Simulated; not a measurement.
# Bi3Ni, PBE with spin-orbit coupling: a self-consistent calculation at fixed positions

Program: an electronic-structure code (development build), plane waves with its own PAW datasets. The cell is a known structure type with other elements put in, then strained and with its atoms displaced. It was generated, and needn't be a real material.

## Input

Lengths are in Å, energies in eV and positions fractional. Keys for the starting density, mixing and convergence are left out.

```yaml
crystal:
  lattice:
    - [4.741402, 0.054832, 0.079647]
    - [0.054832, 4.623101, 0.098417]
    - [0.079647, 0.098417, 4.774604]
  atoms:
    - { symbol: Bi, position: [0.020774, 0.502185, 0.497686] }
    - { symbol: Bi, position: [0.464226, 0.972485, 0.52994] }
    - { symbol: Bi, position: [0.508918, 0.497371, 0.023272] }
    - { symbol: Ni, position: [0.016682, 0.016409, 0.975146] }
kpoints:
  mp_grid: { grid: [4, 4, 4], shift: [0.5, 0.0, 0.5] }
magnetization:
  noncollinear: true
  spin_orbit: true
scf:
  occupations: { method: fermi_dirac, width: 0.0476 }
hamiltonian:
  pseudopotentials: { kind: paw_fr }
  xc: pbe
basis:
  ecutwfc: 420
```

## Result

- Free energy: -43153.3400 eV per cell, -10788.3350 eV per atom (its zero depends on the PAW datasets)
- Energy extrapolated to zero smearing: -43153.3265 eV per cell
- Valence electrons: 63
- k-points at the start of the run: 32
- Spin: spinor wavefunctions, with every site's spin moment under 0.01 μB

Electrons near each atom are the smooth valence density's integral over a sphere (radii in Å: Bi 1.40, Ni 1.38). The spheres may overlap, only waves up to 11 Å⁻¹ are summed, and the values aren't ionic charges.

| Atom | Electrons |
|---|---|
| Bi 1 | 12.84 |
| Bi 2 | 12.85 |
| Bi 3 | 12.83 |
| Ni 4 | 17.11 |

Long-wave Fourier components of the smooth valence density, as its integral over the cell times exp(-iG·r), in electrons:

| h k l | d, Å | Re | Im |
|---|---|---|---|
| 0 0 1 | 4.769 | 4.57 | 2.79 |
| 1 0 0 | 4.739 | 4.80 | -5.01 |
| 0 1 0 | 4.619 | 4.50 | 0.24 |
| 1 0 1 | 3.418 | 5.67 | 3.91 |
| 0 1 1 | 3.389 | 5.53 | 2.07 |
| 1 1 0 | 3.345 | 5.96 | -5.47 |
| 1 0 -1 | 3.308 | 4.42 | 0.27 |
| 1 -1 0 | 3.271 | 5.59 | -0.09 |
| 0 1 -1 | 3.252 | 5.74 | -8.31 |
| 1 1 1 | 2.810 | 34.8 | -1.46 |
| 1 -1 -1 | 2.706 | 33.4 | -0.80 |
| 1 -1 1 | 2.689 | 33.3 | -1.18 |
| 1 1 -1 | 2.673 | 31.4 | -1.16 |
| 0 0 2 | 2.385 | 28.4 | 0.02 |

This state isn't known to be the ground state.
